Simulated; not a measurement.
# BaAs2Mn2, PBE: a self-consistent calculation at fixed positions

Program: an electronic-structure code (development build), plane waves with its own PAW datasets. The cell is a known structure type with other elements put in, then strained and with its atoms displaced. It was generated, and needn't be a real material.

## Input

Lengths are in Å, energies in eV and positions fractional. Keys for the starting density, mixing and convergence are left out.

```yaml
crystal:
  lattice:
    - [-0.014037, 4.133078, -0.009435]
    - [4.197647, -0.014037, -0.041242]
    - [2.158521, 2.074784, -6.716774]
  atoms:
    - { symbol: Ba, position: [0.958396, 0.974117, 0.025977] }
    - { symbol: As, position: [0.32616, 0.352174, 0.293469] }
    - { symbol: As, position: [0.627756, 0.670797, 0.703069] }
    - { symbol: Mn, position: [0.714624, 0.245491, 0.507232] }
    - { symbol: Mn, position: [0.245629, 0.788953, 0.48856] }
kpoints:
  mp_grid: { grid: [5, 5, 3], shift: [0.5, 0.5, 0.5] }
magnetization:
  spin_polarized: false
scf:
  occupations: { method: methfessel_paxton, width: 0.2728 }
  lower_state_search: "off"
hamiltonian:
  pseudopotentials: { kind: paw }
  xc: pbe
basis:
  ecutwfc: 420
```

## Result

- Free energy: -23460.8979 eV per cell, -4692.1796 eV per atom (its zero depends on the PAW datasets)
- Energy extrapolated to zero smearing: -23460.8901 eV per cell
- Valence electrons: 70
- k-points at the start of the run: 38
- Spin: not polarised

Electrons near each atom are the smooth valence density's integral over a sphere (radii in Å: Ba 1.40, As 1.40, Mn 1.40). The spheres may overlap, only waves up to 11 Å⁻¹ are summed, and the values aren't ionic charges.

| Atom | Electrons |
|---|---|
| Ba 1 | 7.35 |
| As 2 | 14.25 |
| As 3 | 14.19 |
| Mn 4 | 14.48 |
| Mn 5 | 14.50 |

Long-wave Fourier components of the smooth valence density, as its integral over the cell times exp(-iG·r), in electrons:

| h k l | d, Å | Re | Im |
|---|---|---|---|
| 0 0 1 | 6.690 | -27.7 | -1.72 |
| 0 1 1 | 4.027 | -12.2 | 1.14 |
| 0 1 0 | 3.982 | -4.32 | 1.41 |
| 1 0 1 | 3.954 | -8.29 | -1.61 |
| 1 0 0 | 3.944 | -11.0 | -0.95 |
| 0 0 2 | 3.345 | 7.55 | -1.12 |
| 0 1 2 | 3.087 | 22.5 | -1.54 |
| 1 0 2 | 3.039 | 22.4 | 2.96 |
| 0 1 -1 | 3.027 | 18.5 | -0.01 |
| 1 0 -1 | 3.025 | 25.2 | 4.30 |
| 1 -1 0 | 2.955 | 2.78 | -0.13 |
| 1 1 1 | 2.935 | 2.74 | 1.90 |
| 1 -1 -1 | 2.714 | 17.6 | 4.09 |
| 1 1 2 | 2.705 | 18.6 | 0.78 |

This state isn't known to be the ground state.
